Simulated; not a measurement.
# LaAl2Rb, r2SCAN: a self-consistent calculation at fixed positions

Program: an electronic-structure code (development build), plane waves with its own PAW datasets. The cell is a known structure type with other elements put in, at an estimated volume. It was generated, and needn't be a real material.

## Input

Lengths are in Å, energies in eV and positions fractional. Keys for the starting density, mixing and convergence are left out.

```yaml
crystal:
  lattice:
    - [1.943512, 3.366254, 0.0]
    - [-1.943512, 3.366254, 0.0]
    - [0.0, -2.24417, 7.41434]
  atoms:
    - { symbol: La, position: [0.5, 0.5, 0.5] }
    - { symbol: Al, position: [0.2303, 0.2303, 0.6909] }
    - { symbol: Al, position: [0.7697, 0.7697, 0.3091] }
    - { symbol: Rb, position: [0.0, 0.0, 0.0] }
kpoints:
  mp_grid: { grid: [5, 5, 3], shift: [0.5, 0.5, 0.5] }
magnetization:
  spin_polarized: false
scf:
  occupations: { method: fermi_dirac }
  lower_state_search: "off"
hamiltonian:
  pseudopotentials: { kind: paw }
  xc: r2scan
basis:
  ecutwfc: 500
```

## Result

- Free energy: -10618.1315 eV per cell, -2654.5329 eV per atom (its zero depends on the PAW datasets)
- Energy extrapolated to zero smearing: -10618.0759 eV per cell
- Valence electrons: 26
- k-points at the start of the run: 24
- Spin: not polarised

Electrons near each atom are the smooth valence density's integral over a sphere (radii in Å: La 1.40, Al 1.40, Rb 1.40). The spheres may overlap, only waves up to 11 Å⁻¹ are summed, and the values aren't ionic charges.

| Atom | Electrons |
|---|---|
| La 1 | 8.78 |
| Al 2 | 2.28 |
| Al 3 | 2.28 |
| Rb 4 | 7.58 |

Long-wave Fourier components of the smooth valence density, as its integral over the cell times exp(-iG·r), in electrons:

| h k l | d, Å | Re | Im |
|---|---|---|---|
| 0 0 1 | 7.414 | -3.32 | 0.00 |
| 0 0 2 | 3.707 | 9.15 | 0.00 |
| 0 1 0 | 3.328 | 0.26 | 0.00 |
| 1 1 -1 | 3.328 | 0.22 | 0.00 |
| 1 0 0 | 3.328 | 0.26 | 0.00 |
| 0 1 -1 | 3.222 | 7.79 | 0.00 |
| 1 1 0 | 3.222 | 7.79 | 0.00 |
| 1 0 -1 | 3.222 | 7.79 | 0.00 |
| 0 1 1 | 2.880 | 8.27 | 0.00 |
| 1 1 -2 | 2.880 | 8.25 | 0.00 |
| 1 0 1 | 2.880 | 8.27 | 0.00 |
| 0 1 -2 | 2.684 | 0.72 | 0.00 |
| 1 1 1 | 2.684 | 0.72 | 0.00 |
| 1 0 -2 | 2.684 | 0.72 | 0.00 |

This state isn't known to be the ground state.
